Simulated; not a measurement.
# Cl4Cd2, a composed functional: a self-consistent calculation at fixed positions

Program: an electronic-structure code (development build), plane waves with its own PAW datasets. The cell is a known structure type with other elements put in, at an estimated volume. It was generated, and needn't be a real material.

## Input

Lengths are in Å, energies in eV and positions fractional. Keys for the starting density, mixing and convergence are left out.

```yaml
crystal:
  lattice:
    - [0.0, 0.0, 5.666878]
    - [5.729759, 0.0, 0.0]
    - [2.864879, 5.316154, -2.833439]
  atoms:
    - { symbol: Cl, position: [0.11171, 0.09529, 0.22342] }
    - { symbol: Cl, position: [0.88829, 0.90471, 0.77658] }
    - { symbol: Cl, position: [0.38829, 0.31871, 0.77658] }
    - { symbol: Cl, position: [0.61171, 0.68129, 0.22342] }
    - { symbol: Cd, position: [0.25, 0.0, 0.0] }
    - { symbol: Cd, position: [0.75, 0.0, 0.0] }
kpoints:
  mp_grid: { grid: [3, 2, 2], shift: [0, 0, 0] }
magnetization:
  spin_polarized: false
scf:
  occupations: { method: cold, width: 0.0655 }
hamiltonian:
  pseudopotentials: { kind: paw }
  xc: { exchange: pbe, correlation: pbe, exx: { coeff: 0.278 } }
basis:
  ecutwfc: 420
```

## Result

The hybrid ran on the mesh above. Its free energy and density were then corrected to a 4×4×4 mesh, by adding the change that a PBE run showed between the two meshes.

- Free energy: -20839.5999 eV per cell, -3473.2666 eV per atom (its zero depends on the PAW datasets)
- Valence electrons: 68
- k-points at the start of the run: 6
- Spin: not polarised

Electrons near each atom are the smooth valence density's integral over a sphere (radii in Å: Cl 1.28, Cd 1.40). The spheres may overlap, only waves up to 11 Å⁻¹ are summed, and the values aren't ionic charges.

| Atom | Electrons |
|---|---|
| Cl 1 | 6.52 |
| Cl 2 | 6.52 |
| Cl 3 | 6.52 |
| Cl 4 | 6.52 |
| Cd 5 | 19.59 |
| Cd 6 | 19.59 |

Long-wave Fourier components of the smooth valence density, as its integral over the cell times exp(-iG·r), in electrons:

| h k l | d, Å | Re | Im |
|---|---|---|---|
| 0 0 1 | 5.316 | 38.2 | 0.00 |
| 0 1 1 | 5.044 | 38.4 | 0.00 |
| 0 1 0 | 5.044 | 38.4 | 0.00 |
| 1 -1 -2 | 3.211 | -14.7 | 0.00 |
| 1 1 1 | 3.211 | -14.7 | 0.00 |
| 1 1 -1 | 3.211 | 14.7 | 0.00 |
| 1 -1 0 | 3.211 | 14.7 | 0.00 |
| 0 1 2 | 3.014 | 25.0 | 0.00 |
| 0 1 -1 | 3.014 | 25.0 | 0.00 |
| 0 2 1 | 2.865 | 15.0 | 0.00 |
| 2 0 -1 | 2.833 | -12.8 | 0.00 |
| 0 0 2 | 2.658 | 13.9 | 0.00 |
| 0 2 2 | 2.522 | 22.1 | 0.00 |
| 0 2 0 | 2.522 | 22.1 | 0.00 |

This state isn't known to be the ground state.
